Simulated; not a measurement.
# S2YbSr, r2SCAN +U with spin-orbit coupling: a self-consistent calculation at fixed positions

Program: an electronic-structure code (development build), plane waves with its own PAW datasets. The cell is a known structure type with other elements put in, at an estimated volume. It was generated, and needn't be a real material.

## Input

Lengths are in Å, energies in eV and positions fractional. Keys for the starting density, mixing and convergence are left out.

```yaml
crystal:
  lattice:
    - [4.136441, 0.0, 0.0]
    - [-2.06822, 3.582263, 0.0]
    - [-2.06822, 1.194088, 7.052758]
  atoms:
    - { symbol: S, position: [0.26, 0.74, 0.78] }
    - { symbol: S, position: [0.74, 0.26, 0.22] }
    - { symbol: Yb, position: [0.0, 0.0, 0.0], spin: 1, spin_axis: [-0.27776, 0.16036, 0.94717] }
    - { symbol: Sr, position: [0.5, 0.5, 0.5] }
kpoints:
  mp_grid: { grid: [5, 5, 3], shift: [0.0, 0.0, 0.0] }
magnetization:
  noncollinear: true
  spin_orbit: true
scf:
  occupations: { method: methfessel_paxton, width: 0.024 }
hamiltonian:
  pseudopotentials: { kind: paw_fr }
  xc: r2scan
  hubbard:
    projectors: all-electron-ortho-atomic
    sites: [{ species: Yb, l: f, u_eff: 6.51 }]
basis:
  ecutwfc: 500
```

## Result

- Free energy: -19152.8650 eV per cell, -4788.2162 eV per atom (its zero depends on the PAW datasets)
- Energy extrapolated to zero smearing: -19152.8650 eV per cell
- Valence electrons: 46
- k-points at the start of the run: 38
- Spin: spinor wavefunctions, with every site's spin moment under 0.01 μB

Electrons near each atom are the smooth valence density's integral over a sphere (radii in Å: S 1.32, Yb 1.40, Sr 1.40). The spheres may overlap, only waves up to 11 Å⁻¹ are summed, and the values aren't ionic charges.

| Atom | Electrons |
|---|---|
| S 1 | 5.39 |
| S 2 | 5.39 |
| Yb 3 | 22.11 |
| Sr 4 | 7.99 |

Eigenvalues of the Hubbard occupation matrices (spin and orbital together):

- Yb 3 4f: 0.99 0.99 0.99 0.99 0.99 0.99 0.99 0.99 1.00 1.00 1.00 1.00 1.00 1.00

Long-wave Fourier components of the smooth valence density, as its integral over the cell times exp(-iG·r), in electrons:

| h k l | d, Å | Re | Im |
|---|---|---|---|
| 0 0 1 | 7.053 | 15.7 | 0.00 |
| 1 0 0 | 3.532 | 12.1 | 0.00 |
| 0 1 0 | 3.532 | 12.1 | 0.00 |
| 1 -1 -1 | 3.532 | 12.1 | 0.00 |
| 0 0 2 | 3.526 | 17.0 | 0.00 |
| 1 0 -1 | 3.393 | 16.5 | 0.00 |
| 0 1 1 | 3.393 | 16.5 | 0.00 |
| 1 -1 0 | 3.393 | 16.5 | 0.00 |
| 1 0 1 | 2.966 | 26.2 | 0.00 |
| 0 1 -1 | 2.966 | 26.2 | 0.00 |
| 1 -1 -2 | 2.966 | 26.2 | 0.00 |
| 0 1 2 | 2.734 | 10.2 | 0.00 |
| 1 0 -2 | 2.734 | 10.2 | 0.00 |
| 1 -1 1 | 2.734 | 10.2 | 0.00 |

This state isn't known to be the ground state.
